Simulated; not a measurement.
# Os2Si2Rh, LDA: a self-consistent calculation at fixed positions

Program: an electronic-structure code (development build), plane waves with its own PAW datasets. The cell is a known structure type with other elements put in, then strained and with its atoms displaced. It was generated, and needn't be a real material.

## Input

Lengths are in Å, energies in eV and positions fractional. Keys for the starting density, mixing and convergence are left out.

```yaml
crystal:
  lattice:
    - [-0.119383, 3.844377, -0.042816]
    - [3.915833, -0.119383, 0.189281]
    - [1.674405, 1.913126, -4.459532]
  atoms:
    - { symbol: Os, position: [0.771191, 0.244263, 0.508942] }
    - { symbol: Os, position: [0.250648, 0.745416, 0.494442] }
    - { symbol: Si, position: [0.37373, 0.365419, 0.249563] }
    - { symbol: Si, position: [0.638238, 0.622633, 0.738288] }
    - { symbol: Rh, position: [0.982727, 0.990802, 0.001634] }
kpoints:
  mp_grid: { grid: [5, 5, 4], shift: [0.5, 0.5, 0.5] }
magnetization:
  spin_polarized: false
scf:
  occupations: { method: methfessel_paxton, width: 0.0651 }
  lower_state_search: "off"
hamiltonian:
  pseudopotentials: { kind: paw }
  xc: lda
basis:
  ecutwfc: 420
```

## Result

- Free energy: -29730.5061 eV per cell, -5946.1012 eV per atom (its zero depends on the PAW datasets)
- Energy extrapolated to zero smearing: -29730.5062 eV per cell
- Valence electrons: 57
- k-points at the start of the run: 50
- Spin: not polarised

Electrons near each atom are the smooth valence density's integral over a sphere (radii in Å: Os 1.40, Si 1.40, Rh 1.40). The spheres may overlap, only waves up to 11 Å⁻¹ are summed, and the values aren't ionic charges.

| Atom | Electrons |
|---|---|
| Os 1 | 15.71 |
| Os 2 | 15.70 |
| Si 3 | 4.89 |
| Si 4 | 5.09 |
| Rh 5 | 16.07 |

Long-wave Fourier components of the smooth valence density, as its integral over the cell times exp(-iG·r), in electrons:

| h k l | d, Å | Re | Im |
|---|---|---|---|
| 0 0 1 | 4.516 | -11.1 | 0.12 |
| 0 1 0 | 3.710 | 9.99 | 0.63 |
| 1 0 1 | 3.556 | 7.33 | 1.37 |
| 1 0 0 | 3.510 | 11.2 | 1.30 |
| 0 1 1 | 3.458 | 10.6 | 0.41 |
| 1 -1 0 | 2.820 | -5.02 | 2.11 |
| 1 1 1 | 2.656 | -4.88 | 2.32 |
| 0 1 -1 | 2.502 | 9.23 | 0.60 |
| 1 -1 1 | 2.487 | 23.3 | -1.25 |
| 1 0 2 | 2.390 | 11.4 | 0.60 |
| 1 0 -1 | 2.349 | 8.77 | 0.97 |
| 1 1 0 | 2.345 | 21.4 | 0.88 |
| 1 -1 -1 | 2.308 | 20.9 | -0.66 |
| 0 1 2 | 2.278 | 7.55 | 0.36 |

This state isn't known to be the ground state.
